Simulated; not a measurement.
# Cs2ZnAuCl6, a composed functional: a self-consistent calculation at fixed positions

Program: an electronic-structure code (development build), plane waves with its own PAW datasets. The cell is a known structure type with other elements put in, at an estimated volume. It was generated, and needn't be a real material.

## Input

Lengths are in Å, energies in eV and positions fractional. Keys for the starting density, mixing and convergence are left out.

```yaml
crystal:
  lattice:
    - [0.0, 5.258397, 5.258397]
    - [5.258397, 0.0, 5.258397]
    - [5.258397, 5.258397, 0.0]
  atoms:
    - { symbol: Cs, position: [0.25, 0.25, 0.25] }
    - { symbol: Cs, position: [0.75, 0.75, 0.75] }
    - { symbol: Zn, position: [0.5, 0.5, 0.5] }
    - { symbol: Au, position: [0.0, 0.0, 0.0] }
    - { symbol: Cl, position: [0.76, 0.24, 0.24] }
    - { symbol: Cl, position: [0.24, 0.76, 0.24] }
    - { symbol: Cl, position: [0.24, 0.76, 0.76] }
    - { symbol: Cl, position: [0.76, 0.24, 0.76] }
    - { symbol: Cl, position: [0.24, 0.24, 0.76] }
    - { symbol: Cl, position: [0.76, 0.76, 0.24] }
kpoints:
  mp_grid: { grid: [3, 3, 3], shift: [0.0, 0.0, 0.0] }
magnetization:
  spin_polarized: false
scf:
  occupations: { method: fermi_dirac }
  lower_state_search: "off"
hamiltonian:
  pseudopotentials: { kind: paw }
  xc: { exchange: r2scan, correlation: pbesol }
basis:
  ecutwfc: 500
```

## Result

- Free energy: -34432.8447 eV per cell, -3443.2845 eV per atom (its zero depends on the PAW datasets)
- Energy extrapolated to zero smearing: -34432.7829 eV per cell
- Valence electrons: 91
- k-points at the start of the run: 4
- Spin: not polarised

Electrons near each atom are the smooth valence density's integral over a sphere (radii in Å: Cs 1.40, Zn 1.40, Au 1.40, Cl 1.28). The spheres may overlap, only waves up to 11 Å⁻¹ are summed, and the values aren't ionic charges.

| Atom | Electrons |
|---|---|
| Cs 1 | 6.67 |
| Cs 2 | 6.67 |
| Zn 3 | 10.59 |
| Au 4 | 17.71 |
| Cl 5 | 6.22 |
| Cl 6 | 6.22 |
| Cl 7 | 6.22 |
| Cl 8 | 6.22 |
| Cl 9 | 6.22 |
| Cl 10 | 6.22 |

Long-wave Fourier components of the smooth valence density, as its integral over the cell times exp(-iG·r), in electrons:

| h k l | d, Å | Re | Im |
|---|---|---|---|
| 0 0 1 | 6.072 | 8.21 | 0.00 |
| 0 1 0 | 6.072 | 8.21 | 0.00 |
| 1 0 0 | 6.072 | 8.21 | 0.00 |
| 1 1 1 | 6.072 | 8.21 | 0.00 |
| 0 1 1 | 5.258 | 25.5 | 0.00 |
| 1 0 1 | 5.258 | 25.5 | 0.00 |
| 1 1 0 | 5.258 | 25.5 | 0.00 |
| 0 1 -1 | 3.718 | 22.2 | 0.00 |
| 1 0 -1 | 3.718 | 22.2 | 0.00 |
| 1 1 2 | 3.718 | 22.2 | 0.00 |
| 1 2 1 | 3.718 | 22.2 | 0.00 |
| 1 -1 0 | 3.718 | 22.2 | 0.00 |
| 2 1 1 | 3.718 | 22.2 | 0.00 |
| 0 1 2 | 3.171 | 3.18 | 0.00 |

This state isn't known to be the ground state.
